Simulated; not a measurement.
# As2Cs2H4O8, r2SCAN: a self-consistent calculation at fixed positions

Program: an electronic-structure code (development build), plane waves with its own PAW datasets. The cell is strained, with displaced atoms. It was generated, and needn't be a real material.

## Input

Lengths are in Å, energies in eV and positions fractional. Keys for the starting density, mixing and convergence are left out.

```yaml
crystal:
  lattice:
    - [-0.102903, 5.810116, 4.224754]
    - [-0.041398, -5.663059, 4.017285]
    - [5.936335, -0.105425, -4.226595]
  atoms:
    - { symbol: As, position: [0.001743, 0.001993, 0.007925] }
    - { symbol: As, position: [0.74632, 0.249956, 0.494826] }
    - { symbol: Cs, position: [0.486586, 0.482599, 0.996881] }
    - { symbol: Cs, position: [0.236934, 0.729403, 0.497513] }
    - { symbol: H, position: [0.017697, 0.65054, 0.927862] }
    - { symbol: H, position: [0.73156, 0.088871, 0.078461] }
    - { symbol: H, position: [0.835489, 0.98036, 0.586909] }
    - { symbol: H, position: [0.395131, 0.245152, 0.416213] }
    - { symbol: O, position: [0.219908, 0.266129, 0.238116] }
    - { symbol: O, position: [0.033962, 0.97313, 0.767505] }
    - { symbol: O, position: [0.721938, 0.269613, 0.250338] }
    - { symbol: O, position: [0.022003, 0.468899, 0.739069] }
    - { symbol: O, position: [0.022479, 0.787065, 0.053193] }
    - { symbol: O, position: [0.731205, 0.975845, 0.945716] }
    - { symbol: O, position: [0.719575, 0.983867, 0.45206] }
    - { symbol: O, position: [0.543729, 0.280205, 0.56079] }
kpoints:
  mp_grid: { grid: [3, 3, 3], shift: [0.5, 0.0, 0.0] }
magnetization:
  spin_polarized: false
scf:
  occupations: { method: gaussian, width: 0.1898 }
  lower_state_search: "off"
hamiltonian:
  pseudopotentials: { kind: paw }
  xc: r2scan
basis:
  ecutwfc: 500
```

## Result

- Free energy: -25715.0211 eV per cell, -1607.1888 eV per atom (its zero depends on the PAW datasets)
- Energy extrapolated to zero smearing: -25715.0211 eV per cell
- Valence electrons: 100
- k-points at the start of the run: 14
- Spin: not polarised

Electrons near each atom are the smooth valence density's integral over a sphere (radii in Å: As 1.40, Cs 1.40, H 0.66, O 0.95). The spheres may overlap, only waves up to 11 Å⁻¹ are summed, and the values aren't ionic charges.

| Atom | Electrons |
|---|---|
| As 1 | 16.27 |
| As 2 | 16.01 |
| Cs 3 | 6.67 |
| Cs 4 | 6.68 |
| H 5 | 0.85 |
| H 6 | 0.94 |
| H 7 | 0.87 |
| H 8 | 0.83 |
| O 9 | 5.77 |
| O 10 | 5.65 |
| O 11 | 5.68 |
| O 12 | 5.69 |
| O 13 | 5.94 |
| O 14 | 5.89 |
| O 15 | 5.92 |
| O 16 | 5.86 |

Long-wave Fourier components of the smooth valence density, as its integral over the cell times exp(-iG·r), in electrons:

| h k l | d, Å | Re | Im |
|---|---|---|---|
| 1 0 -1 | 5.976 | 16.9 | -17.0 |
| 0 0 1 | 5.861 | 0.72 | -0.54 |
| 1 0 0 | 5.798 | 16.9 | 16.5 |
| 0 1 -1 | 5.793 | 18.6 | 16.9 |
| 1 -1 0 | 5.734 | -0.42 | -0.40 |
| 0 1 0 | 5.683 | 16.8 | -17.9 |
| 1 -1 -1 | 4.119 | 33.9 | -0.17 |
| 1 1 -1 | 4.117 | 0.41 | 0.29 |
| 1 -1 1 | 4.079 | 34.0 | -0.66 |
| 1 0 -2 | 3.441 | 1.75 | 18.0 |
| 1 1 -2 | 3.426 | 28.7 | 20.0 |
| 2 0 -1 | 3.402 | 28.4 | -16.4 |
| 0 1 -2 | 3.393 | 17.2 | -1.52 |
| 2 -1 -1 | 3.390 | 17.4 | 1.19 |

This state isn't known to be the ground state.
